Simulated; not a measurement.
# Sr4Mg2Sn2, a composed functional: a self-consistent calculation at fixed positions

Program: an electronic-structure code (development build), plane waves with its own PAW datasets. The cell is a known structure type with other elements put in, then strained and with its atoms displaced. It was generated, and needn't be a real material.

## Input

Lengths are in Å, energies in eV and positions fractional. Keys for the starting density, mixing and convergence are left out.

```yaml
crystal:
  lattice:
    - [5.509779, -0.025548, 0.010385]
    - [-2.777015, 4.771639, 0.002716]
    - [0.020765, 0.018259, 11.030435]
  atoms:
    - { symbol: Sr, position: [0.410413, 0.761436, 0.57228] }
    - { symbol: Sr, position: [0.689829, 0.294496, 0.098401] }
    - { symbol: Sr, position: [0.35055, 0.640536, 0.929605] }
    - { symbol: Sr, position: [0.67384, 0.315314, 0.427754] }
    - { symbol: Mg, position: [0.042317, 0.028084, 0.220817] }
    - { symbol: Mg, position: [0.93413, 0.967414, 0.777676] }
    - { symbol: Sn, position: [0.36874, 0.761634, 0.257781] }
    - { symbol: Sn, position: [0.724336, 0.395426, 0.756789] }
kpoints:
  mp_grid: { grid: [4, 4, 2], shift: [0.5, 0.0, 0.0] }
magnetization:
  spin_polarized: false
scf:
  occupations: { method: fermi_dirac, width: 0.1471 }
  lower_state_search: "off"
hamiltonian:
  pseudopotentials: { kind: paw }
  xc: { exchange: r2scan, correlation: pbesol }
basis:
  ecutwfc: 500
```

## Result

- Free energy: -30200.8659 eV per cell, -3775.1082 eV per atom (its zero depends on the PAW datasets)
- Energy extrapolated to zero smearing: -30200.7427 eV per cell
- Valence electrons: 88
- k-points at the start of the run: 16
- Spin: not polarised

Electrons near each atom are the smooth valence density's integral over a sphere (radii in Å: Sr 1.40, Mg 1.40, Sn 1.40). The spheres may overlap, only waves up to 11 Å⁻¹ are summed, and the values aren't ionic charges.

| Atom | Electrons |
|---|---|
| Sr 1 | 8.02 |
| Sr 2 | 8.06 |
| Sr 3 | 8.01 |
| Sr 4 | 8.04 |
| Mg 5 | 8.77 |
| Mg 6 | 8.79 |
| Sn 7 | 12.31 |
| Sn 8 | 12.24 |

Long-wave Fourier components of the smooth valence density, as its integral over the cell times exp(-iG·r), in electrons:

| h k l | d, Å | Re | Im |
|---|---|---|---|
| 0 0 1 | 11.030 | 2.62 | -1.38 |
| 0 0 2 | 5.515 | -23.4 | 0.68 |
| 1 -1 0 | 4.788 | -12.9 | 0.86 |
| 0 1 0 | 4.759 | 0.24 | 3.72 |
| 1 0 0 | 4.749 | -8.94 | 7.22 |
| 1 -1 1 | 4.394 | 8.80 | 7.33 |
| 1 -1 -1 | 4.389 | 0.36 | -3.84 |
| 0 1 1 | 4.375 | 2.08 | -10.6 |
| 1 0 1 | 4.370 | -8.89 | 2.96 |
| 0 1 -1 | 4.364 | -3.73 | 6.92 |
| 1 0 -1 | 4.354 | 19.3 | -4.65 |
| 0 0 3 | 3.677 | -10.2 | -0.13 |
| 1 -1 2 | 3.618 | -9.52 | 5.56 |
| 1 -1 -2 | 3.612 | -7.30 | 2.37 |

This state isn't known to be the ground state.
